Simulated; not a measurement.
# PAsN4, a composed functional: a self-consistent calculation at fixed positions

Program: an electronic-structure code (development build), plane waves with its own PAW datasets. The cell is a known structure type with other elements put in, at an estimated volume. It was generated, and needn't be a real material.

## Input

Lengths are in Å, energies in eV and positions fractional. Keys for the starting density, mixing and convergence are left out.

```yaml
crystal:
  lattice:
    - [0.0, 4.688831, 0.0]
    - [4.688831, 0.0, 0.0]
    - [2.344416, 2.344416, -3.593472]
  atoms:
    - { symbol: P, position: [0.0, 0.0, 0.0] }
    - { symbol: As, position: [0.75, 0.25, 0.5] }
    - { symbol: "N", position: [0.391, 0.269, 0.738] }
    - { symbol: "N", position: [0.731, 0.129, 0.262] }
    - { symbol: "N", position: [0.871, 0.993, 0.738] }
    - { symbol: "N", position: [0.007, 0.609, 0.262] }
kpoints:
  mp_grid: { grid: [5, 5, 5], shift: [0.0, 0.0, 0.0] }
magnetization:
  spin_polarized: false
scf:
  occupations: { method: fermi_dirac, width: 0.0613 }
  lower_state_search: "off"
hamiltonian:
  pseudopotentials: { kind: paw }
  xc: { exchange: { rpw86: 0.39, b88: 0.61 }, correlation: pbesol }
basis:
  ecutwfc: 420
```

## Result

- Free energy: -7186.7818 eV per cell, -1197.7970 eV per atom (its zero depends on the PAW datasets)
- Energy extrapolated to zero smearing: -7186.7224 eV per cell
- Valence electrons: 40
- k-points at the start of the run: 21
- Spin: not polarised

Electrons near each atom are the smooth valence density's integral over a sphere (radii in Å: P 1.39, As 1.40, N 1.02). The spheres may overlap, only waves up to 11 Å⁻¹ are summed, and the values aren't ionic charges.

| Atom | Electrons |
|---|---|
| P 1 | 7.19 |
| As 2 | 18.53 |
| N 3 | 5.42 |
| N 4 | 5.42 |
| N 5 | 5.42 |
| N 6 | 5.42 |

Long-wave Fourier components of the smooth valence density, as its integral over the cell times exp(-iG·r), in electrons:

| h k l | d, Å | Re | Im |
|---|---|---|---|
| 0 1 0 | 3.927 | 5.62 | -15.5 |
| 0 1 1 | 3.927 | 5.62 | 15.5 |
| 1 0 0 | 3.927 | 5.62 | 15.5 |
| 1 0 1 | 3.927 | 5.62 | -15.5 |
| 0 0 1 | 3.594 | -9.90 | 0.00 |
| 1 1 1 | 3.316 | -9.15 | 0.00 |
| 1 -1 0 | 3.316 | -9.15 | 0.00 |
| 1 1 0 | 2.437 | 9.50 | 8.70 |
| 1 1 2 | 2.437 | 9.50 | -8.70 |
| 1 -1 1 | 2.437 | 9.50 | 8.70 |
| 1 -1 -1 | 2.437 | 9.50 | -8.70 |
| 0 2 1 | 2.344 | 2.91 | 0.00 |
| 2 0 1 | 2.344 | 2.91 | 0.00 |
| 0 1 2 | 2.133 | -1.70 | -5.55 |

This state isn't known to be the ground state.
